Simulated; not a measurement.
# Au6Ge2Mg2, r2SCAN: a self-consistent calculation at fixed positions

Program: an electronic-structure code (development build), plane waves with its own PAW datasets. The cell is a known structure type with other elements put in, at an estimated volume. It was generated, and needn't be a real material.

## Input

Lengths are in Å, energies in eV and positions fractional. Keys for the starting density, mixing and convergence are left out.

```yaml
crystal:
  lattice:
    - [5.914445, 0.0, 0.0]
    - [0.0, 5.914445, 0.0]
    - [0.0, 0.0, 5.215387]
  atoms:
    - { symbol: Au, position: [0.0, 0.5, 0.5] }
    - { symbol: Au, position: [0.0, 0.0, 0.5] }
    - { symbol: Au, position: [0.5, 0.0, 0.5] }
    - { symbol: Au, position: [0.5, 0.5, 0.5] }
    - { symbol: Au, position: [0.25, 0.25, 0.81975] }
    - { symbol: Au, position: [0.75, 0.75, 0.18025] }
    - { symbol: Ge, position: [0.25, 0.25, 0.2656] }
    - { symbol: Ge, position: [0.75, 0.75, 0.7344] }
    - { symbol: Mg, position: [0.25, 0.75, 0.0] }
    - { symbol: Mg, position: [0.75, 0.25, 0.0] }
kpoints:
  mp_grid: { grid: [3, 3, 4], shift: [0.0, 0.0, 0.0] }
magnetization:
  spin_polarized: false
scf:
  occupations: { method: fermi_dirac, width: 0.0219 }
  lower_state_search: "off"
hamiltonian:
  pseudopotentials: { kind: paw }
  xc: r2scan
basis:
  ecutwfc: 500
```

## Result

- Free energy: -91439.2074 eV per cell, -9143.9207 eV per atom (its zero depends on the PAW datasets)
- Energy extrapolated to zero smearing: -91439.2024 eV per cell
- Valence electrons: 162
- k-points at the start of the run: 9
- Spin: not polarised

Electrons near each atom are the smooth valence density's integral over a sphere (radii in Å: Au 1.40, Ge 1.40, Mg 1.40). The spheres may overlap, only waves up to 11 Å⁻¹ are summed, and the values aren't ionic charges.

| Atom | Electrons |
|---|---|
| Au 1 | 18.15 |
| Au 2 | 18.15 |
| Au 3 | 18.15 |
| Au 4 | 18.15 |
| Au 5 | 18.18 |
| Au 6 | 18.18 |
| Ge 7 | 13.68 |
| Ge 8 | 13.68 |
| Mg 9 | 8.64 |
| Mg 10 | 8.64 |

Long-wave Fourier components of the smooth valence density, as its integral over the cell times exp(-iG·r), in electrons:

| h k l | d, Å | Re | Im |
|---|---|---|---|
| 0 0 1 | 5.215 | -35.7 | 0.00 |
| 1 1 0 | 4.182 | -35.9 | 0.00 |
| 1 -1 0 | 4.182 | 35.9 | 0.00 |
| 0 1 1 | 3.912 | 3.68 | 0.00 |
| 0 1 -1 | 3.912 | -3.68 | 0.00 |
| 1 0 1 | 3.912 | 3.68 | 0.00 |
| 1 0 -1 | 3.912 | -3.68 | 0.00 |
| 1 1 1 | 3.263 | 5.60 | 0.00 |
| 1 1 -1 | 3.263 | 5.60 | 0.00 |
| 1 -1 1 | 3.263 | -5.60 | 0.00 |
| 1 -1 -1 | 3.263 | -5.60 | 0.00 |
| 0 2 0 | 2.957 | -9.78 | 0.00 |
| 2 0 0 | 2.957 | -9.78 | 0.00 |
| 0 0 2 | 2.608 | 23.6 | 0.00 |

This state isn't known to be the ground state.
